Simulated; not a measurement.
# Gd3IAu, r2SCAN: a self-consistent calculation at fixed positions

Program: an electronic-structure code (development build), plane waves with its own PAW datasets. The system is an isolated atom, molecule or cluster in a periodic box.

## Input

Lengths are in Å, energies in eV and positions fractional. Keys for the starting density, mixing and convergence are left out.

```yaml
crystal:
  lattice:
    - [15.323771, 0.0, 0.0]
    - [0.0, 14.748839, 0.0]
    - [0.0, 0.0, 15.458443]
  atoms:
    - { symbol: Gd, position: [0.350981165, 0.50789459, 0.600797085] }
    - { symbol: I, position: [0.528637914, 0.442054003, 0.521810342] }
    - { symbol: Gd, position: [0.471710052, 0.364662938, 0.347923462] }
    - { symbol: Au, position: [0.649018835, 0.450315451, 0.652076538] }
    - { symbol: Gd, position: [0.611571933, 0.635337062, 0.441741257] }
kpoints:
  mp_grid: { grid: [1, 1, 1], shift: [0.0, 0.0, 0.0] }
magnetization:
  spin_polarized: false
scf:
  occupations: { method: fermi_dirac }
hamiltonian:
  pseudopotentials: { kind: paw }
  xc: r2scan
basis:
  ecutwfc: 500
```

## Result

- Free energy: -48699.4893 eV per cell, -9739.8979 eV per atom (its zero depends on the PAW datasets)
- Energy extrapolated to zero smearing: -48699.2894 eV per cell
- Valence electrons: 90
- k-points at the start of the run: 1
- Spin: not polarised

Electrons near each atom are the smooth valence density's integral over a sphere (radii in Å: Gd 1.40, I 1.40, Au 1.40). The spheres may overlap, only waves up to 11 Å⁻¹ are summed, and the values aren't ionic charges.

| Atom | Electrons |
|---|---|
| Gd 1 | 15.75 |
| I 2 | 15.17 |
| Gd 3 | 15.78 |
| Au 4 | 17.76 |
| Gd 5 | 15.73 |

Long-wave Fourier components of the smooth valence density, as its integral over the cell times exp(-iG·r), in electrons:

| h k l | d, Å | Re | Im |
|---|---|---|---|
| 0 0 1 | 15.458 | -67.6 | 7.61 |
| 1 0 0 | 15.324 | -68.2 | 12.4 |
| 0 1 0 | 14.749 | -73.7 | -10.8 |
| 1 0 1 | 10.883 | 48.7 | -7.70 |
| 1 0 -1 | 10.883 | 55.0 | -9.99 |
| 0 1 1 | 10.671 | 54.7 | -9.46 |
| 0 1 -1 | 10.671 | 56.3 | 17.1 |
| 1 1 0 | 10.626 | 50.7 | 2.63 |
| 1 -1 0 | 10.626 | 58.8 | -19.8 |
| 1 1 1 | 8.757 | -31.2 | 13.3 |
| 1 1 -1 | 8.757 | -43.9 | -13.0 |
| 1 -1 1 | 8.757 | -46.8 | 6.07 |
| 1 -1 -1 | 8.757 | -46.3 | 15.0 |
| 0 0 2 | 7.729 | 20.4 | -10.3 |

This state isn't known to be the ground state.
